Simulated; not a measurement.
# RuTl, LDA with spin-orbit coupling: a self-consistent calculation at fixed positions

Program: an electronic-structure code (development build), plane waves with its own PAW datasets. The cell is a known structure type with other elements put in, then strained and with its atoms displaced. It was generated, and needn't be a real material.

## Input

Lengths are in Å, energies in eV and positions fractional. Keys for the starting density, mixing and convergence are left out.

```yaml
crystal:
  lattice:
    - [3.540993, 0.028743, -0.007093]
    - [0.028743, 3.497058, 0.007515]
    - [-0.007093, 0.007515, 3.476666]
  atoms:
    - { symbol: Ru, position: [0.001813, 0.012272, 0.949854] }
    - { symbol: Tl, position: [0.514383, 0.555484, 0.522825] }
kpoints:
  mp_grid: { grid: [5, 5, 5], shift: [0.0, 0.5, 0.5] }
magnetization:
  noncollinear: true
  spin_orbit: true
scf:
  occupations: { method: fermi_dirac }
hamiltonian:
  pseudopotentials: { kind: paw_fr }
  xc: lda
basis:
  ecutwfc: 420
```

## Result

- Free energy: -16938.4723 eV per cell, -8469.2362 eV per atom (its zero depends on the PAW datasets)
- Energy extrapolated to zero smearing: -16938.4244 eV per cell
- Valence electrons: 29
- k-points at the start of the run: 63
- Spin: spinor wavefunctions, with every site's spin moment under 0.01 μB

Electrons near each atom are the smooth valence density's integral over a sphere (radii in Å: Ru 1.40, Tl 1.40). The spheres may overlap, only waves up to 11 Å⁻¹ are summed, and the values aren't ionic charges.

| Atom | Electrons |
|---|---|
| Ru 1 | 14.75 |
| Tl 2 | 11.34 |

Long-wave Fourier components of the smooth valence density, as its integral over the cell times exp(-iG·r), in electrons:

| h k l | d, Å | Re | Im |
|---|---|---|---|
| 1 0 0 | 3.541 | 2.96 | 0.61 |
| 0 1 0 | 3.497 | 3.36 | 1.91 |
| 0 0 1 | 3.477 | 2.43 | 4.53 |
| 1 1 0 | 2.509 | 12.9 | -3.04 |
| 1 0 -1 | 2.486 | 12.9 | -2.25 |
| 1 0 1 | 2.476 | 12.7 | 1.10 |
| 0 1 1 | 2.471 | 12.3 | -0.69 |
| 1 -1 0 | 2.468 | 13.0 | 1.88 |
| 0 1 -1 | 2.460 | 12.4 | -4.07 |
| 1 1 1 | 2.034 | 2.55 | 3.50 |
| 1 1 -1 | 2.034 | 1.75 | -1.21 |
| 1 -1 -1 | 2.018 | 2.16 | -2.97 |
| 1 -1 1 | 2.007 | 1.64 | 1.74 |
| 2 0 0 | 1.770 | 7.52 | -0.63 |

This state isn't known to be the ground state.
